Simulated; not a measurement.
# Ag2InLu, r2SCAN: a self-consistent calculation at fixed positions

Program: an electronic-structure code (development build), plane waves with its own PAW datasets. The cell is a known structure type with other elements put in, then strained and with its atoms displaced. It was generated, and needn't be a real material.

## Input

Lengths are in Å, energies in eV and positions fractional. Keys for the starting density, mixing and convergence are left out.

```yaml
crystal:
  lattice:
    - [0.000679, 3.409022, 3.426609]
    - [3.43636, -0.018583, 3.445871]
    - [3.435825, 3.427749, -0.018048]
  atoms:
    - { symbol: Ag, position: [0.219449, 0.215164, 0.3296] }
    - { symbol: Ag, position: [0.781323, 0.788598, 0.716509] }
    - { symbol: In, position: [0.999369, 0.040643, 0.000794] }
    - { symbol: Lu, position: [0.460223, 0.50648, 0.565936] }
kpoints:
  mp_grid: { grid: [5, 5, 5], shift: [0.5, 0.5, 0.0] }
magnetization:
  spin_polarized: false
scf:
  occupations: { method: fermi_dirac }
  lower_state_search: "off"
hamiltonian:
  pseudopotentials: { kind: paw }
  xc: r2scan
basis:
  ecutwfc: 500
```

## Result

- Free energy: -35564.4227 eV per cell, -8891.1057 eV per atom (its zero depends on the PAW datasets)
- Energy extrapolated to zero smearing: -35564.3975 eV per cell
- Valence electrons: 76
- k-points at the start of the run: 63
- Spin: not polarised

Electrons near each atom are the smooth valence density's integral over a sphere (radii in Å: Ag 1.40, In 1.40, Lu 1.40). The spheres may overlap, only waves up to 11 Å⁻¹ are summed, and the values aren't ionic charges.

| Atom | Electrons |
|---|---|
| Ag 1 | 18.22 |
| Ag 2 | 18.22 |
| In 3 | 11.55 |
| Lu 4 | 22.89 |

Long-wave Fourier components of the smooth valence density, as the integral over the cell of the density times exp(-iG·r), in electrons:

| h k l | d, Å | Re | Im |
|---|---|---|---|
| 0 1 0 | 3.982 | -3.81 | -1.64 |
| 0 0 1 | 3.982 | -18.9 | 9.40 |
| 1 1 1 | 3.954 | -12.3 | 1.97 |
| 1 0 0 | 3.953 | -3.97 | -4.85 |
| 1 1 0 | 3.445 | 1.04 | 2.11 |
| 0 1 1 | 3.436 | -2.37 | -6.03 |
| 1 0 1 | 3.428 | -0.35 | 0.98 |
| 0 1 -1 | 2.443 | 37.3 | 6.28 |
| 1 2 1 | 2.433 | 39.5 | -10.0 |
| 1 0 -1 | 2.432 | 35.6 | 11.8 |
| 1 1 2 | 2.427 | 37.2 | -16.2 |
| 1 -1 0 | 2.426 | 41.0 | 5.98 |
| 2 1 1 | 2.417 | 40.5 | -4.09 |
| 1 2 0 | 2.082 | -19.3 | -4.36 |

This state isn't known to be the ground state.
